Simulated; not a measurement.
# Y4Pd12, r2SCAN: a self-consistent calculation at fixed positions

Program: an electronic-structure code (development build), plane waves with its own PAW datasets. The cell is a slab in vacuum. It was generated, and needn't be a real material.

## Input

Lengths are in Å, energies in eV and positions fractional. Keys for the starting density, mixing and convergence are left out.

```yaml
crystal:
  lattice:
    - [9.117991, 0.0, 0.0]
    - [-0.076957, 4.003756, 0.0]
    - [0.0, 0.0, 23.46076689]
  atoms:
    - { symbol: "Y", position: [0.713925, 0.057466, 0.40052596] }
    - { symbol: "Y", position: [0.294795, 0.076531, 0.48795113] }
    - { symbol: "Y", position: [0.893115, 0.037538, 0.55840663] }
    - { symbol: "Y", position: [0.511336, 0.002037, 0.637693] }
    - { symbol: Pd, position: [0.929731, 0.523816, 0.362307] }
    - { symbol: Pd, position: [0.51006, 0.504526, 0.45276342] }
    - { symbol: Pd, position: [0.084359, 0.52557, 0.52693792] }
    - { symbol: Pd, position: [0.676666, 0.552264, 0.58801932] }
    - { symbol: Pd, position: [0.192753, 0.557191, 0.40342142] }
    - { symbol: Pd, position: [0.834252, 0.501366, 0.47061496] }
    - { symbol: Pd, position: [0.419626, 0.547595, 0.55729841] }
    - { symbol: Pd, position: [0.031299, 0.519879, 0.63494815] }
    - { symbol: Pd, position: [0.403908, 0.033577, 0.36493345] }
    - { symbol: Pd, position: [0.983019, 0.985244, 0.45463424] }
    - { symbol: Pd, position: [0.61324, 0.047521, 0.51621185] }
    - { symbol: Pd, position: [0.139006, 0.004659, 0.61889692] }
kpoints:
  mp_grid: { grid: [2, 5, 1], shift: [0.0, 0.5, 0.0] }
magnetization:
  spin_polarized: false
scf:
  occupations: { method: gaussian, width: 0.0136 }
  lower_state_search: "off"
hamiltonian:
  pseudopotentials: { kind: paw }
  xc: r2scan
efield:
  axis: 3
  dipole_correction: true
  amplitude: -0.278
basis:
  ecutwfc: 500
```

## Result

- Free energy: -99268.6721 eV per cell, -6204.2920 eV per atom (its zero depends on the PAW datasets)
- Energy extrapolated to zero smearing: -99268.6711 eV per cell
- Valence electrons: 260
- k-points at the start of the run: 6
- Spin: not polarised

Electrons near each atom are the smooth valence density's integral over a sphere (radii in Å: Y 1.40, Pd 1.40). The spheres may overlap, only waves up to 11 Å⁻¹ are summed, and the values aren't ionic charges.

| Atom | Electrons |
|---|---|
| Y 1 | 8.94 |
| Y 2 | 8.96 |
| Y 3 | 9.18 |
| Y 4 | 8.83 |
| Pd 5 | 17.24 |
| Pd 6 | 17.43 |
| Pd 7 | 17.53 |
| Pd 8 | 17.52 |
| Pd 9 | 17.21 |
| Pd 10 | 17.69 |
| Pd 11 | 17.53 |
| Pd 12 | 17.68 |
| Pd 13 | 17.10 |
| Pd 14 | 17.65 |
| Pd 15 | 17.54 |
| Pd 16 | 17.68 |

Long-wave Fourier components of the smooth valence density, as its integral over the cell times exp(-iG·r), in electrons:

| h k l | d, Å | Re | Im |
|---|---|---|---|
| 0 0 1 | 23.461 | -219 | 0.37 |
| 0 0 2 | 11.730 | 120 | -0.60 |
| 1 0 0 | 9.116 | 16.0 | -0.68 |
| 1 0 1 | 8.497 | -9.43 | -0.06 |
| 1 0 -1 | 8.497 | -12.1 | -5.90 |
| 0 0 3 | 7.820 | -19.1 | 0.60 |
| 1 0 2 | 7.198 | -2.30 | 9.72 |
| 1 0 -2 | 7.198 | -0.42 | 13.0 |
| 1 0 3 | 5.936 | 10.8 | -23.4 |
| 1 0 -3 | 5.936 | 12.7 | -13.3 |
| 0 0 4 | 5.865 | -36.0 | 0.04 |
| 1 0 4 | 4.933 | -11.2 | 32.7 |
| 1 0 -4 | 4.933 | -15.2 | 4.57 |
| 0 0 5 | 4.692 | 34.3 | -1.94 |

This state isn't known to be the ground state.
